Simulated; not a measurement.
# GdPd2Al3, PBE: a self-consistent calculation at fixed positions

Program: an electronic-structure code (development build), plane waves with its own PAW datasets. The cell is strained, with displaced atoms. It was generated, and needn't be a real material.

## Input

Lengths are in Å, energies in eV and positions fractional. Keys for the starting density, mixing and convergence are left out.

```yaml
crystal:
  lattice:
    - [5.353227, 0.12617, -0.126158]
    - [-2.567347, 4.664532, 0.06902]
    - [-0.098123, 0.005335, 4.35476]
  atoms:
    - { symbol: Gd, position: [0.021101, 0.973002, 0.011276] }
    - { symbol: Pd, position: [0.281159, 0.673292, 0.009647] }
    - { symbol: Pd, position: [0.62529, 0.330917, 0.025708] }
    - { symbol: Al, position: [0.512751, 0.051855, 0.489501] }
    - { symbol: Al, position: [0.543027, 0.509071, 0.501066] }
    - { symbol: Al, position: [0.002101, 0.47656, 0.503091] }
kpoints:
  mp_grid: { grid: [4, 4, 4], shift: [0.0, 0.5, 0.5] }
magnetization:
  spin_polarized: true
scf:
  occupations: { method: fermi_dirac, width: 0.0538 }
hamiltonian:
  pseudopotentials: { kind: paw }
  xc: pbe
basis:
  ecutwfc: 420
```

## Result

- Free energy: -24893.9544 eV per cell, -4148.9924 eV per atom (its zero depends on the PAW datasets)
- Energy extrapolated to zero smearing: -24893.9404 eV per cell
- Valence electrons: 63
- k-points at the start of the run: 32
- Spin: collinear
- Total spin moment of the cell: about 7.0 μB

Electrons near each atom are the smooth valence density's integral over a sphere (radii in Å: Gd 1.40, Pd 1.40, Al 1.40). The spheres may overlap, only waves up to 11 Å⁻¹ are summed, and the values aren't ionic charges. The spin moments are the program's own, from other spheres that don't overlap.

| Atom | Electrons | Spin moment, μB |
|---|---|---|
| Gd 1 | 15.77 | 6.87 |
| Pd 2 | 17.42 | 0.00 |
| Pd 3 | 17.54 | -0.01 |
| Al 4 | 2.37 | -0.01 |
| Al 5 | 2.38 | -0.01 |
| Al 6 | 2.26 | -0.01 |

Long-wave Fourier components of the smooth valence density, as its integral over the cell times exp(-iG·r), in electrons:

| h k l | d, Å | Re | Im |
|---|---|---|---|
| 1 0 0 | 4.748 | -1.18 | -5.39 |
| 0 1 0 | 4.724 | -2.12 | 1.86 |
| 1 -1 0 | 4.561 | -3.97 | -9.54 |
| 0 0 1 | 4.351 | 38.0 | -4.24 |
| 1 0 -1 | 3.272 | 0.07 | -6.13 |
| 1 -1 -1 | 3.216 | -0.09 | -7.45 |
| 0 1 1 | 3.207 | -1.04 | 2.95 |
| 0 1 -1 | 3.194 | 0.87 | 1.96 |
| 1 0 1 | 3.147 | 1.08 | -4.27 |
| 1 -1 1 | 3.085 | -3.50 | -6.40 |
| 1 1 0 | 2.770 | 30.2 | 6.45 |
| 2 -1 0 | 2.672 | 25.4 | 8.21 |
| 1 -2 0 | 2.659 | 27.8 | 2.24 |
| 2 0 0 | 2.374 | -0.60 | -7.94 |

This state isn't known to be the ground state.
